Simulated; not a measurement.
# RuO2, PBE with spin-orbit coupling: a self-consistent calculation at fixed positions

Program: an electronic-structure code (development build), plane waves with its own PAW datasets. The cell is a known structure type with other elements put in, at an estimated volume. It was generated, and needn't be a real material.

## Input

Lengths are in Å, energies in eV and positions fractional. Keys for the starting density, mixing and convergence are left out.

```yaml
crystal:
  lattice:
    - [0.0, 2.92971992, 0.0]
    - [2.53785536, -1.46485946, 0.0]
    - [0.86449645, 1.46485946, -4.71123608]
  atoms:
    - { symbol: Ru, position: [0.0, 0.0, 0.0], spin: 2, spin_axis: [0.17259, 0.29245, -0.94058] }
    - { symbol: O, position: [0.493, 0.755, 0.769] }
    - { symbol: O, position: [0.507, 0.245, 0.231] }
kpoints:
  mp_grid: { grid: [7, 7, 4], shift: [0.5, 0.0, 0.0] }
magnetization:
  noncollinear: true
  spin_orbit: true
scf:
  occupations: { method: fermi_dirac, width: 0.0892 }
hamiltonian:
  pseudopotentials: { kind: paw_fr }
  xc: pbe
basis:
  ecutwfc: 420
```

## Result

- Free energy: -7012.3653 eV per cell, -2337.4551 eV per atom (its zero depends on the PAW datasets)
- Energy extrapolated to zero smearing: -7012.3402 eV per cell
- Valence electrons: 28
- k-points at the start of the run: 99
- Spin: spinor wavefunctions
- Total spin moment of the cell: about (1.4, -0.3, 0.1) μB

Electrons near each atom are the smooth valence density's integral over a sphere (radii in Å: Ru 1.40, O 0.95). The spheres may overlap, only waves up to 11 Å⁻¹ are summed, and the values aren't ionic charges. The spin moments are the program's own, under a smooth weight round each atom that overlaps its neighbours', so an atom can show some of a neighbour's spin and they needn't add up to the total.

| Atom | Electrons | Spin moment (x, y, z), μB |
|---|---|---|
| Ru 1 | 15.70 | 1.02, -0.20, 0.04 |
| O 2 | 5.67 | 0.28, -0.06, 0.01 |
| O 3 | 5.67 | 0.28, -0.06, 0.01 |

Long-wave Fourier components of the smooth valence density, as the integral over the cell of the density times exp(-iG·r), in electrons:

| h k l | d, Å | Re | Im |
|---|---|---|---|
| 0 0 1 | 4.711 | 13.8 | 0.00 |
| 1 0 1 | 2.498 | 7.32 | 0.00 |
| 1 -1 0 | 2.498 | 7.33 | 0.00 |
| 0 1 0 | 2.496 | 8.13 | 0.00 |
| 0 1 1 | 2.392 | 0.23 | 0.00 |
| 1 0 0 | 2.387 | 0.14 | 0.00 |
| 1 -1 1 | 2.387 | 0.15 | 0.00 |
| 0 0 2 | 2.356 | 0.40 | 0.00 |
| 1 -1 -1 | 2.063 | 12.2 | 0.00 |
| 1 0 2 | 2.063 | 12.2 | 0.00 |
| 0 1 -1 | 2.057 | 12.2 | 0.00 |
| 0 1 2 | 1.892 | 3.79 | 0.00 |
| 1 0 -1 | 1.886 | 4.34 | 0.00 |
| 1 -1 2 | 1.886 | 4.35 | 0.00 |

This state isn't known to be the ground state.
